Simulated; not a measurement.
# Mn2K2P2, a composed functional: a self-consistent calculation at fixed positions

Program: an electronic-structure code (development build), plane waves with its own PAW datasets. The cell is strained, with displaced atoms. It was generated, and needn't be a real material.

## Input

Lengths are in Å, energies in eV and positions fractional. Keys for the starting density, mixing and convergence are left out.

```yaml
crystal:
  lattice:
    - [4.260692, 0.003747, 0.000581]
    - [0.003747, 4.259857, 0.001659]
    - [0.001042, 0.002976, 7.634509]
  atoms:
    - { symbol: Mn, position: [0.950518, 0.983219, 0.021056], spin: 4.5 }
    - { symbol: Mn, position: [0.503129, 0.557057, 0.001991], spin: 4.5 }
    - { symbol: K, position: [0.535183, 0.976116, 0.654804] }
    - { symbol: K, position: [0.992618, 0.483804, 0.386213] }
    - { symbol: P, position: [0.498672, 0.986998, 0.218662] }
    - { symbol: P, position: [0.035153, 0.477767, 0.844302] }
kpoints:
  mp_grid: { grid: [3, 3, 1], shift: [0, 0, 0] }
magnetization:
  spin_polarized: true
scf:
  occupations: { method: fermi_dirac, width: 0.0109 }
hamiltonian:
  pseudopotentials: { kind: paw }
  xc: { preset: r2scan0, exx: 0.393 }
basis:
  ecutwfc: 500
```

## Result

The hybrid ran on the mesh above. Its free energy and density were then corrected to a 4×4×3 mesh, by adding the change that an r2SCAN run showed between the two meshes.

- Free energy: -12410.8133 eV per cell, -2068.4689 eV per atom (its zero depends on the PAW datasets)
- Valence electrons: 58
- k-points at the start of the run: 5
- Spin: collinear
- Total spin moment of the cell: about 0.0 μB

Electrons near each atom are the smooth valence density's integral over a sphere (radii in Å: Mn 1.40, K 1.40, P 1.39). The spheres may overlap, only waves up to 11 Å⁻¹ are summed, and the values aren't ionic charges. The spin moments are the program's own, from other spheres that don't overlap.

| Atom | Electrons | Spin moment, μB |
|---|---|---|
| Mn 1 | 14.09 | -4.32 |
| Mn 2 | 14.14 | 4.25 |
| K 3 | 7.87 | 0.00 |
| K 4 | 7.87 | 0.00 |
| P 5 | 4.59 | 0.01 |
| P 6 | 4.70 | 0.00 |

Long-wave Fourier components of the smooth valence density, as its integral over the cell times exp(-iG·r), in electrons:

| h k l | d, Å | Re | Im |
|---|---|---|---|
| 0 0 1 | 7.635 | 20.7 | -1.39 |
| 1 0 0 | 4.261 | -0.50 | 4.95 |
| 0 1 0 | 4.260 | 0.67 | 5.70 |
| 0 0 2 | 3.817 | 17.6 | -1.38 |
| 0 1 1 | 3.721 | 0.38 | 7.43 |
| 1 0 1 | 3.721 | -0.84 | -2.57 |
| 1 0 -1 | 3.720 | -0.97 | 7.46 |
| 0 1 -1 | 3.719 | 1.12 | 2.67 |
| 1 1 0 | 3.015 | 5.21 | -0.03 |
| 1 -1 0 | 3.010 | 6.46 | 8.49 |
| 0 1 2 | 2.844 | -1.23 | -9.42 |
| 1 0 2 | 2.844 | 4.36 | 11.8 |
| 1 0 -2 | 2.843 | 0.54 | -5.98 |
| 0 1 -2 | 2.842 | -4.80 | 17.7 |

This state isn't known to be the ground state.
